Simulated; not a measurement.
# O4K4Ag4, a composed functional: a self-consistent calculation at fixed positions

Program: an electronic-structure code (development build), plane waves with its own PAW datasets. The cell matches entry 1509421 of the Crystallography Open Database, at 1.014 times its volume per atom.

## Input

Lengths are in Å, energies in eV and positions fractional. Keys for the starting density, mixing and convergence are left out.

```yaml
crystal:
  lattice:
    - [-4.98606149, 4.98606149, 2.74195704]
    - [4.98606149, -4.98606149, 2.74195704]
    - [4.98606149, 4.98606149, -2.74195704]
  atoms:
    - { symbol: O, position: [0.0, 0.2944, 0.2944] }
    - { symbol: O, position: [0.2944, 0.0, 0.2944] }
    - { symbol: O, position: [0.0, 0.7056, 0.7056] }
    - { symbol: O, position: [0.7056, 0.0, 0.7056] }
    - { symbol: K, position: [0.5, 0.1772, 0.6772] }
    - { symbol: K, position: [0.1772, 0.5, 0.6772] }
    - { symbol: K, position: [0.5, 0.8228, 0.3228] }
    - { symbol: K, position: [0.8228, 0.5, 0.3228] }
    - { symbol: Ag, position: [0.1478, 0.1478, 0.2956] }
    - { symbol: Ag, position: [0.1478, 0.8522, 0.0] }
    - { symbol: Ag, position: [0.8522, 0.8522, 0.7044] }
    - { symbol: Ag, position: [0.8522, 0.1478, 0.0] }
kpoints:
  mp_grid: { grid: [4, 4, 3], shift: [0.5, 0.5, 0.5] }
magnetization:
  spin_polarized: false
scf:
  occupations: { method: gaussian, width: 0.2902 }
  lower_state_search: "off"
hamiltonian:
  pseudopotentials: { kind: paw }
  xc:
    exchange: { pbe: { weight: 1.0, kappa: 0.789, mu: 0.2732 } }
    correlation: pbe
basis:
  ecutwfc: 420
```

## Result

- Free energy: -39010.6551 eV per cell, -3250.8879 eV per atom (its zero depends on the PAW datasets)
- Energy extrapolated to zero smearing: -39010.6551 eV per cell
- Valence electrons: 136
- k-points at the start of the run: 16
- Spin: not polarised

Electrons near each atom are the smooth valence density's integral over a sphere (radii in Å: O 0.95, K 1.40, Ag 1.40). The spheres may overlap, only waves up to 11 Å⁻¹ are summed, and the values aren't ionic charges.

| Atom | Electrons |
|---|---|
| O 1 | 5.59 |
| O 2 | 5.59 |
| O 3 | 5.59 |
| O 4 | 5.59 |
| K 5 | 7.87 |
| K 6 | 7.87 |
| K 7 | 7.87 |
| K 8 | 7.87 |
| Ag 9 | 18.16 |
| Ag 10 | 18.16 |
| Ag 11 | 18.16 |
| Ag 12 | 18.16 |

Long-wave Fourier components of the smooth valence density, as the integral over the cell of the density times exp(-iG·r), in electrons:

| h k l | d, Å | Re | Im |
|---|---|---|---|
| 0 0 1 | 7.051 | 4.72 | 0.00 |
| 1 -1 0 | 7.051 | 4.72 | 0.00 |
| 1 -1 1 | 4.986 | -11.2 | 0.00 |
| 1 -1 -1 | 4.986 | -11.2 | 0.00 |
| 0 1 0 | 4.805 | 38.7 | 0.00 |
| 0 1 -1 | 4.805 | 38.7 | 0.00 |
| 1 0 0 | 4.805 | 38.7 | 0.00 |
| 1 0 -1 | 4.805 | 38.7 | 0.00 |
| 0 0 2 | 3.526 | -26.4 | 0.00 |
| 2 -2 0 | 3.526 | -26.4 | 0.00 |
| 0 1 1 | 3.460 | -8.38 | 0.00 |
| 0 1 -2 | 3.460 | -8.38 | 0.00 |
| 1 0 1 | 3.460 | -8.38 | 0.00 |
| 1 0 -2 | 3.460 | -8.38 | 0.00 |

This state isn't known to be the ground state.
